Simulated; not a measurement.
# Si2MoAg2, a composed functional: a self-consistent calculation at fixed positions

Program: an electronic-structure code (development build), plane waves with its own PAW datasets. The cell is a known structure type with other elements put in, at an estimated volume. It was generated, and needn't be a real material.

## Input

Lengths are in Å, energies in eV and positions fractional. Keys for the starting density, mixing and convergence are left out.

```yaml
crystal:
  lattice:
    - [0.0, 4.263984, 0.0]
    - [4.263984, 0.0, 0.0]
    - [2.131992, 2.131992, -4.885279]
  atoms:
    - { symbol: Si, position: [0.375, 0.375, 0.25] }
    - { symbol: Si, position: [0.625, 0.625, 0.75] }
    - { symbol: Mo, position: [0.0, 0.0, 0.0] }
    - { symbol: Ag, position: [0.75, 0.25, 0.5] }
    - { symbol: Ag, position: [0.25, 0.75, 0.5] }
kpoints:
  mp_grid: { grid: [3, 3, 3], shift: [0, 0, 0] }
magnetization:
  spin_polarized: false
scf:
  occupations: { method: fermi_dirac }
hamiltonian:
  pseudopotentials: { kind: paw }
  xc: { exchange: pbe, correlation: pbe, exx: { coeff: 0.189 } }
basis:
  ecutwfc: 420
```

## Result

The hybrid ran on the mesh above. Its free energy and density were then corrected to a 5×5×4 mesh, by adding the change that a PBE run showed between the two meshes.

- Free energy: -21410.0530 eV per cell, -4282.0106 eV per atom (its zero depends on the PAW datasets)
- Valence electrons: 60
- k-points at the start of the run: 6
- Spin: not polarised

Electrons near each atom are the smooth valence density's integral over a sphere (radii in Å: Si 1.40, Mo 1.40, Ag 1.40). The spheres may overlap, only waves up to 11 Å⁻¹ are summed, and the values aren't ionic charges.

| Atom | Electrons |
|---|---|
| Si 1 | 3.47 |
| Si 2 | 3.47 |
| Mo 3 | 12.11 |
| Ag 4 | 18.40 |
| Ag 5 | 18.40 |

Long-wave Fourier components of the smooth valence density, as its integral over the cell times exp(-iG·r), in electrons:

| h k l | d, Å | Re | Im |
|---|---|---|---|
| 0 0 1 | 4.885 | -21.1 | 0.00 |
| 0 1 0 | 3.908 | 6.97 | 0.00 |
| 0 1 1 | 3.908 | 6.97 | 0.00 |
| 1 0 0 | 3.908 | 6.97 | 0.00 |
| 1 0 1 | 3.908 | 6.97 | 0.00 |
| 1 1 1 | 3.015 | -15.6 | 0.00 |
| 1 -1 0 | 3.015 | -15.5 | 0.00 |
| 0 1 2 | 2.588 | 7.19 | 0.00 |
| 0 1 -1 | 2.588 | 7.19 | 0.00 |
| 1 0 2 | 2.588 | 7.19 | 0.00 |
| 1 0 -1 | 2.588 | 7.19 | 0.00 |
| 1 1 0 | 2.566 | 28.5 | 0.00 |
| 1 1 2 | 2.566 | 28.5 | 0.00 |
| 1 -1 1 | 2.566 | 28.5 | 0.00 |

This state isn't known to be the ground state.
